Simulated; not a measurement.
# Sc2Cr2Tl8, r2SCAN: a self-consistent calculation at fixed positions

Program: an electronic-structure code (development build), plane waves with its own PAW datasets. The cell is a known structure type with other elements put in, then strained and with its atoms displaced. It was generated, and needn't be a real material.

## Input

Lengths are in Å, energies in eV and positions fractional. Keys for the starting density, mixing and convergence are left out.

```yaml
crystal:
  lattice:
    - [4.016406, 5.968218, 0.035179]
    - [3.838509, -5.849934, 0.004794]
    - [-0.045111, -0.0228, -8.888282]
  atoms:
    - { symbol: Sc, position: [0.986217, 5.0e-05, 0.970221] }
    - { symbol: Sc, position: [0.040006, 0.055961, 0.551071] }
    - { symbol: Cr, position: [0.362141, 0.665306, 0.762367] }
    - { symbol: Cr, position: [0.625014, 0.349883, 0.260911] }
    - { symbol: Tl, position: [0.19105, 0.734735, 0.979663] }
    - { symbol: Tl, position: [0.764314, 0.233141, 0.457532] }
    - { symbol: Tl, position: [0.772773, 0.246956, 0.026233] }
    - { symbol: Tl, position: [0.269129, 0.774673, 0.534818] }
    - { symbol: Tl, position: [0.723953, 0.807017, 0.728902] }
    - { symbol: Tl, position: [0.274485, 0.227002, 0.26038] }
    - { symbol: Tl, position: [0.751632, 0.693497, 0.258161] }
    - { symbol: Tl, position: [0.211536, 0.314094, 0.742824] }
kpoints:
  mp_grid: { grid: [3, 3, 2], shift: [0.0, 0.0, 0.0] }
magnetization:
  spin_polarized: false
scf:
  occupations: { method: fermi_dirac }
  lower_state_search: "off"
hamiltonian:
  pseudopotentials: { kind: paw }
  xc: r2scan
basis:
  ecutwfc: 500
```

## Result

- Free energy: -102699.7932 eV per cell, -8558.3161 eV per atom (its zero depends on the PAW datasets)
- Energy extrapolated to zero smearing: -102699.5522 eV per cell
- Valence electrons: 154
- k-points at the start of the run: 10
- Spin: not polarised

Electrons near each atom are the smooth valence density's integral over a sphere (radii in Å: Sc 1.40, Cr 1.40, Tl 1.40). The spheres may overlap, only waves up to 11 Å⁻¹ are summed, and the values aren't ionic charges.

| Atom | Electrons |
|---|---|
| Sc 1 | 9.45 |
| Sc 2 | 9.64 |
| Cr 3 | 13.84 |
| Cr 4 | 13.96 |
| Tl 5 | 11.37 |
| Tl 6 | 11.45 |
| Tl 7 | 11.34 |
| Tl 8 | 11.37 |
| Tl 9 | 11.49 |
| Tl 10 | 11.41 |
| Tl 11 | 11.44 |
| Tl 12 | 11.66 |

Long-wave Fourier components of the smooth valence density, as its integral over the cell times exp(-iG·r), in electrons:

| h k l | d, Å | Re | Im |
|---|---|---|---|
| 0 0 1 | 8.888 | -2.62 | 4.04 |
| 1 0 0 | 6.632 | 5.89 | -1.24 |
| 0 1 0 | 6.451 | 3.62 | -3.18 |
| 1 -1 0 | 5.907 | 8.37 | 6.59 |
| 1 0 -1 | 5.344 | -20.1 | -5.79 |
| 1 0 1 | 5.287 | 32.4 | 8.46 |
| 0 1 -1 | 5.234 | 24.9 | -3.12 |
| 0 1 1 | 5.207 | -30.5 | 10.4 |
| 1 -1 -1 | 4.931 | 37.2 | -2.45 |
| 1 -1 1 | 4.909 | -42.3 | -0.77 |
| 0 0 2 | 4.444 | -11.4 | 0.39 |
| 1 1 0 | 3.926 | 35.1 | -3.01 |
| 1 0 -2 | 3.711 | 33.4 | 2.15 |
| 1 0 2 | 3.673 | 28.0 | -2.76 |

This state isn't known to be the ground state.
